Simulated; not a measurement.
# B2C3SnAlH9, r2SCAN: a self-consistent calculation at fixed positions

Program: an electronic-structure code (development build), plane waves with its own PAW datasets. The system is an isolated atom, molecule or cluster in a periodic box.

## Input

Lengths are in Å, energies in eV and positions fractional. Keys for the starting density, mixing and convergence are left out.

```yaml
crystal:
  lattice:
    - [17.413902, 0.0, 0.0]
    - [0.0, 17.645414, 0.0]
    - [0.0, 0.0, 14.762895]
  atoms:
    - { symbol: B, position: [0.522628682, 0.45067805, 0.514233314] }
    - { symbol: C, position: [0.450830398, 0.419631165, 0.488521581] }
    - { symbol: Sn, position: [0.35783846, 0.380456186, 0.449426148] }
    - { symbol: C, position: [0.603323577, 0.486875441, 0.550068577] }
    - { symbol: Al, position: [0.608353371, 0.597675214, 0.51832444] }
    - { symbol: B, position: [0.572185191, 0.672551123, 0.616575948] }
    - { symbol: C, position: [0.646529332, 0.630217804, 0.398966235] }
    - { symbol: H, position: [0.337682206, 0.291685012, 0.482809399] }
    - { symbol: H, position: [0.295562872, 0.429753995, 0.381984195] }
    - { symbol: H, position: [0.609422278, 0.479919925, 0.61833938] }
    - { symbol: H, position: [0.652101757, 0.456300344, 0.513440714] }
    - { symbol: H, position: [0.511677639, 0.682023186, 0.632850734] }
    - { symbol: H, position: [0.623056009, 0.708314988, 0.651362238] }
    - { symbol: H, position: [0.618945967, 0.682918036, 0.381330334] }
    - { symbol: H, position: [0.704437128, 0.639313529, 0.403187284] }
    - { symbol: H, position: [0.636462103, 0.584867154, 0.348637762] }
kpoints:
  mp_grid: { grid: [1, 1, 1], shift: [0.0, 0.0, 0.0] }
magnetization:
  spin_polarized: false
scf:
  occupations: { method: fermi_dirac }
  lower_state_search: "off"
hamiltonian:
  pseudopotentials: { kind: paw }
  xc: r2scan
basis:
  ecutwfc: 500
```

## Result

- Free energy: -7783.6457 eV per cell, -486.4779 eV per atom (its zero depends on the PAW datasets)
- Energy extrapolated to zero smearing: -7783.6455 eV per cell
- Valence electrons: 44
- k-points at the start of the run: 1
- Spin: not polarised

Electrons near each atom are the smooth valence density's integral over a sphere (radii in Å: B 1.15, C 1.06, Sn 1.40, Al 1.40, H 0.66). The spheres may overlap, only waves up to 11 Å⁻¹ are summed, and the values aren't ionic charges.

| Atom | Electrons |
|---|---|
| B 1 | 3.19 |
| C 2 | 4.08 |
| Sn 3 | 12.71 |
| C 4 | 4.39 |
| Al 5 | 2.50 |
| B 6 | 3.12 |
| C 7 | 4.55 |
| H 8 | 0.67 |
| H 9 | 0.65 |
| H 10 | 0.95 |
| H 11 | 0.80 |
| H 12 | 0.88 |
| H 13 | 0.78 |
| H 14 | 0.88 |
| H 15 | 0.96 |
| H 16 | 0.85 |

Long-wave Fourier components of the smooth valence density, as its integral over the cell times exp(-iG·r), in electrons:

| h k l | d, Å | Re | Im |
|---|---|---|---|
| 0 1 0 | 17.645 | -32.2 | -3.12 |
| 1 0 0 | 17.414 | -31.2 | -0.07 |
| 0 0 1 | 14.763 | -38.3 | -3.60 |
| 1 1 0 | 12.395 | 8.06 | 1.46 |
| 1 -1 0 | 12.395 | 38.1 | -1.75 |
| 0 1 1 | 11.323 | 25.3 | 7.98 |
| 0 1 -1 | 11.323 | 31.7 | 1.96 |
| 1 0 1 | 11.261 | 23.8 | 2.14 |
| 1 0 -1 | 11.261 | 30.7 | 0.89 |
| 1 1 1 | 9.492 | -2.52 | -0.86 |
| 1 1 -1 | 9.492 | -13.2 | -6.57 |
| 1 -1 1 | 9.492 | -33.4 | -2.11 |
| 1 -1 -1 | 9.492 | -33.1 | 7.00 |
| 0 2 0 | 8.823 | 7.56 | 8.25 |

This state isn't known to be the ground state.
